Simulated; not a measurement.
# Lu4S8Mg2, r2SCAN: a self-consistent calculation at fixed positions

Program: an electronic-structure code (development build), plane waves with its own PAW datasets. The cell is a slab in vacuum. It was generated, and needn't be a real material.

## Input

Lengths are in Å, energies in eV and positions fractional. Keys for the starting density, mixing and convergence are left out.

```yaml
crystal:
  lattice:
    - [7.591873, 0.0, 0.0]
    - [-4.168206, 6.879872, 0.0]
    - [0.0, 0.0, 21.81997396]
  atoms:
    - { symbol: Lu, position: [0.938225, 0.608333, 0.6098582] }
    - { symbol: Lu, position: [0.454847, 0.107087, 0.61044866] }
    - { symbol: Lu, position: [0.759837, 0.248849, 0.46362914] }
    - { symbol: Lu, position: [0.952461, 0.114222, 0.61012517] }
    - { symbol: S, position: [0.606468, 0.930737, 0.53754802] }
    - { symbol: S, position: [0.417075, 0.088093, 0.39216884] }
    - { symbol: S, position: [0.420323, 0.585066, 0.38955134] }
    - { symbol: S, position: [0.917794, 0.088141, 0.39175614] }
    - { symbol: S, position: [0.113194, 0.433385, 0.53794878] }
    - { symbol: S, position: [0.917818, 0.585254, 0.39316006] }
    - { symbol: S, position: [0.609225, 0.439441, 0.53555866] }
    - { symbol: S, position: [0.106739, 0.935012, 0.53573455] }
    - { symbol: Mg, position: [0.085783, 0.919307, 0.42795395] }
    - { symbol: Mg, position: [0.431028, 0.59382, 0.5018521] }
kpoints:
  mp_grid: { grid: [3, 3, 1], shift: [0.5, 0.0, 0.0] }
magnetization:
  spin_polarized: false
scf:
  occupations: { method: methfessel_paxton, width: 0.0707 }
  lower_state_search: "off"
hamiltonian:
  pseudopotentials: { kind: paw }
  xc: r2scan
efield:
  axis: 3
  dipole_correction: true
  amplitude: -0.237
basis:
  ecutwfc: 500
```

## Result

- Free energy: -70083.2475 eV per cell, -5005.9462 eV per atom (its zero depends on the PAW datasets)
- Energy extrapolated to zero smearing: -70083.2478 eV per cell
- Valence electrons: 168
- k-points at the start of the run: 5
- Spin: not polarised

Electrons near each atom are the smooth valence density's integral over a sphere (radii in Å: Lu 1.40, S 1.32, Mg 1.40). The spheres may overlap, only waves up to 11 Å⁻¹ are summed, and the values aren't ionic charges.

| Atom | Electrons |
|---|---|
| Lu 1 | 22.62 |
| Lu 2 | 22.63 |
| Lu 3 | 22.75 |
| Lu 4 | 22.64 |
| S 5 | 5.40 |
| S 6 | 5.14 |
| S 7 | 4.87 |
| S 8 | 5.09 |
| S 9 | 5.45 |
| S 10 | 5.06 |
| S 11 | 5.39 |
| S 12 | 5.38 |
| Mg 13 | 9.26 |
| Mg 14 | 9.27 |

Long-wave Fourier components of the smooth valence density, as its integral over the cell times exp(-iG·r), in electrons:

| h k l | d, Å | Re | Im |
|---|---|---|---|
| 0 0 1 | 21.820 | -141 | 27.9 |
| 0 0 2 | 10.910 | 75.2 | -40.6 |
| 0 0 3 | 7.273 | -2.39 | 31.7 |
| 0 1 0 | 6.880 | 17.7 | -28.2 |
| 1 -1 0 | 6.797 | -25.0 | -17.6 |
| 0 1 1 | 6.561 | -6.74 | 31.8 |
| 0 1 -1 | 6.561 | -18.8 | 16.8 |
| 1 0 0 | 6.493 | 21.6 | 22.9 |
| 1 -1 1 | 6.489 | 30.9 | 7.89 |
| 1 -1 -1 | 6.489 | 13.0 | 17.0 |
| 1 0 1 | 6.223 | -18.5 | -11.2 |
| 1 0 -1 | 6.223 | -13.5 | -30.1 |
| 0 1 2 | 5.819 | -6.88 | -24.8 |
| 0 1 -2 | 5.819 | 7.94 | -4.48 |

This state isn't known to be the ground state.
